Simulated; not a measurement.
# FeF3Rb, PBE +U: a self-consistent calculation at fixed positions

Program: an electronic-structure code (development build), plane waves with its own PAW datasets. The cell is a known structure type with other elements put in, at an estimated volume. It was generated, and needn't be a real material.

## Input

Lengths are in Å, energies in eV and positions fractional. Keys for the starting density, mixing and convergence are left out.

```yaml
crystal:
  lattice:
    - [4.24618446, 0.0, 0.0]
    - [0.0, 4.24618446, 0.0]
    - [0.0, 0.0, 4.24618446]
  atoms:
    - { symbol: Fe, position: [0.0, 0.0, 0.0], spin: 4.0 }
    - { symbol: F, position: [0.5, 0.0, 0.0] }
    - { symbol: F, position: [0.0, 0.5, 0.0] }
    - { symbol: F, position: [0.0, 0.0, 0.5] }
    - { symbol: Rb, position: [0.5, 0.5, 0.5] }
kpoints:
  mp_grid: { grid: [4, 4, 4], shift: [0.0, 0.0, 0.0] }
magnetization:
  spin_polarized: true
scf:
  occupations: { method: fermi_dirac, width: 0.01 }
hamiltonian:
  pseudopotentials: { kind: paw }
  xc: pbe
  hubbard:
    projectors: all-electron-ortho-atomic
    sites: [{ species: Fe, l: d, u_eff: 2.03 }]
basis:
  ecutwfc: 420
```

## Result

- Free energy: -10175.6491 eV per cell, -2035.1298 eV per atom (its zero depends on the PAW datasets)
- Energy extrapolated to zero smearing: -10175.6491 eV per cell
- Valence electrons: 46
- k-points at the start of the run: 36 (the crystal's symmetry wasn't imposed)
- Spin: collinear
- Total spin moment of the cell: about 4.0 μB

Electrons near each atom are the smooth valence density's integral over a sphere (radii in Å: Fe 1.40, F 0.96, Rb 1.40). The spheres may overlap, only waves up to 11 Å⁻¹ are summed, and the values aren't ionic charges. The spin moments are the program's own, from other spheres that don't overlap.

| Atom | Electrons | Spin moment, μB |
|---|---|---|
| Fe 1 | 15.14 | 3.48 |
| F 2 | 6.71 | 0.06 |
| F 3 | 6.71 | 0.06 |
| F 4 | 6.70 | 0.05 |
| Rb 5 | 7.47 | 0.00 |

Eigenvalues of the Hubbard occupation matrices (spin up; spin down):

- Fe 1 3d: 1.00 1.00 1.00 1.00 1.00; 0.03 0.04 0.08 0.09 0.99

Long-wave Fourier components of the smooth valence density, as its integral over the cell times exp(-iG·r), in electrons:

| h k l | d, Å | Re | Im |
|---|---|---|---|
| 0 0 1 | 4.246 | 13.4 | 0.00 |
| 0 1 0 | 4.246 | 13.5 | 0.00 |
| 1 0 0 | 4.246 | 13.5 | 0.00 |
| 0 1 1 | 3.002 | 9.91 | 0.00 |
| 0 1 -1 | 3.002 | 9.91 | 0.00 |
| 1 0 1 | 3.002 | 9.91 | 0.00 |
| 1 0 -1 | 3.002 | 9.91 | 0.00 |
| 1 1 0 | 3.002 | 10.1 | 0.00 |
| 1 -1 0 | 3.002 | 9.86 | 0.00 |
| 1 1 1 | 2.451 | -7.48 | 0.00 |
| 1 1 -1 | 2.451 | -7.48 | 0.00 |
| 1 -1 1 | 2.451 | -7.60 | 0.00 |
| 1 -1 -1 | 2.451 | -7.60 | 0.00 |
| 0 0 2 | 2.123 | 23.8 | 0.00 |

This state isn't known to be the ground state.
